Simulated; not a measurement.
# Y2, a composed functional: a self-consistent calculation at fixed positions

Program: an electronic-structure code (development build), plane waves with its own PAW datasets. The cell is a known structure type with other elements put in, at an estimated volume. It was generated, and needn't be a real material.

## Input

Lengths are in Å, energies in eV and positions fractional. Keys for the starting density, mixing and convergence are left out.

```yaml
crystal:
  lattice:
    - [1.826516, 3.163616, 0.0]
    - [-1.826516, 3.163616, 0.0]
    - [0.0, 0.0, 5.734688]
  atoms:
    - { symbol: "Y", position: [0.33333, 0.33334, 0.25] }
    - { symbol: "Y", position: [0.66666, 0.66667, 0.75] }
kpoints:
  mp_grid: { grid: [6, 6, 3], shift: [0.0, 0.0, 0.5] }
magnetization:
  spin_polarized: false
scf:
  occupations: { method: fermi_dirac, width: 0.1215 }
  lower_state_search: "off"
hamiltonian:
  pseudopotentials: { kind: paw }
  xc: { exchange: rpbe, correlation: none }
basis:
  ecutwfc: 420
```

## Result

- Free energy: -7603.9664 eV per cell, -3801.9832 eV per atom (its zero depends on the PAW datasets)
- Energy extrapolated to zero smearing: -7603.8841 eV per cell
- Valence electrons: 22
- k-points at the start of the run: 14
- Spin: not polarised

Electrons near each atom are the smooth valence density's integral over a sphere (radii in Å: Y 1.40). The spheres may overlap, only waves up to 11 Å⁻¹ are summed, and the values aren't ionic charges.

| Atom | Electrons |
|---|---|
| Y 1 | 8.85 |
| Y 2 | 8.85 |

Long-wave Fourier components of the smooth valence density, as its integral over the cell times exp(-iG·r), in electrons:

| h k l | d, Å | Re | Im |
|---|---|---|---|
| 0 1 0 | 3.164 | -5.49 | 0.00 |
| 1 1 0 | 3.164 | -5.49 | 0.00 |
| 1 0 0 | 3.164 | -5.49 | 0.00 |
| 0 0 2 | 2.867 | -9.79 | 0.00 |
| 0 1 1 | 2.770 | -8.16 | 0.00 |
| 0 1 -1 | 2.770 | 8.16 | 0.00 |
| 1 1 1 | 2.770 | 8.16 | 0.00 |
| 1 1 -1 | 2.770 | -8.16 | 0.00 |
| 1 0 1 | 2.770 | -8.16 | 0.00 |
| 1 0 -1 | 2.770 | 8.16 | 0.00 |
| 0 1 2 | 2.125 | 3.31 | 0.00 |
| 0 1 -2 | 2.125 | 3.31 | 0.00 |
| 1 0 2 | 2.125 | 3.31 | 0.00 |
| 1 0 -2 | 2.125 | 3.31 | 0.00 |

This state isn't known to be the ground state.
